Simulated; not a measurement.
# Bi4Al4Se4, r2SCAN: a self-consistent calculation at fixed positions

Program: an electronic-structure code (development build), plane waves with its own PAW datasets. The cell is a known structure type with other elements put in, at an estimated volume. It was generated, and needn't be a real material.

## Input

Lengths are in Å, energies in eV and positions fractional. Keys for the starting density, mixing and convergence are left out.

```yaml
crystal:
  lattice:
    - [7.797158, 0.0, 0.0]
    - [0.0, 3.783953, 0.0]
    - [0.0, 0.0, 9.480279]
  atoms:
    - { symbol: Bi, position: [0.87147, 0.25, 0.37255] }
    - { symbol: Bi, position: [0.62853, 0.75, 0.87255] }
    - { symbol: Bi, position: [0.37147, 0.25, 0.12745] }
    - { symbol: Bi, position: [0.12853, 0.75, 0.62745] }
    - { symbol: Al, position: [0.01489, 0.75, 0.17185] }
    - { symbol: Al, position: [0.48511, 0.25, 0.67185] }
    - { symbol: Al, position: [0.51489, 0.75, 0.32815] }
    - { symbol: Al, position: [0.98511, 0.25, 0.82815] }
    - { symbol: Se, position: [0.1694, 0.25, 0.4485] }
    - { symbol: Se, position: [0.3306, 0.75, 0.9485] }
    - { symbol: Se, position: [0.6694, 0.25, 0.0515] }
    - { symbol: Se, position: [0.8306, 0.75, 0.5515] }
kpoints:
  mp_grid: { grid: [3, 5, 2], shift: [0.0, 0.0, 0.0] }
magnetization:
  spin_polarized: false
scf:
  occupations: { method: fermi_dirac }
  lower_state_search: "off"
hamiltonian:
  pseudopotentials: { kind: paw }
  xc: r2scan
basis:
  ecutwfc: 500
```

## Result

- Free energy: -73707.0093 eV per cell, -6142.2508 eV per atom (its zero depends on the PAW datasets)
- Energy extrapolated to zero smearing: -73706.8966 eV per cell
- Valence electrons: 136
- k-points at the start of the run: 12
- Spin: not polarised

Electrons near each atom are the smooth valence density's integral over a sphere (radii in Å: Bi 1.40, Al 1.40, Se 1.40). The spheres may overlap, only waves up to 11 Å⁻¹ are summed, and the values aren't ionic charges.

| Atom | Electrons |
|---|---|
| Bi 1 | 13.12 |
| Bi 2 | 13.12 |
| Bi 3 | 13.12 |
| Bi 4 | 13.12 |
| Al 5 | 1.75 |
| Al 6 | 1.75 |
| Al 7 | 1.75 |
| Al 8 | 1.75 |
| Se 9 | 15.40 |
| Se 10 | 15.40 |
| Se 11 | 15.40 |
| Se 12 | 15.40 |

Long-wave Fourier components of the smooth valence density, as its integral over the cell times exp(-iG·r), in electrons:

| h k l | d, Å | Re | Im |
|---|---|---|---|
| 1 0 1 | 6.022 | -46.5 | 0.00 |
| 1 0 -1 | 6.022 | -46.5 | 0.00 |
| 0 0 2 | 4.740 | 38.1 | 0.00 |
| 1 0 2 | 4.050 | -3.00 | 0.00 |
| 1 0 -2 | 4.050 | 3.00 | 0.00 |
| 2 0 0 | 3.899 | -24.1 | 0.00 |
| 2 0 1 | 3.606 | 13.3 | 0.00 |
| 2 0 -1 | 3.606 | -13.3 | 0.00 |
| 0 1 1 | 3.514 | -38.9 | 0.00 |
| 0 1 -1 | 3.514 | 38.9 | 0.00 |
| 1 1 1 | 3.204 | 20.9 | 0.00 |
| 1 1 -1 | 3.204 | 20.9 | 0.00 |
| 1 -1 1 | 3.204 | -20.9 | 0.00 |
| 1 -1 -1 | 3.204 | -20.9 | 0.00 |

This state isn't known to be the ground state.
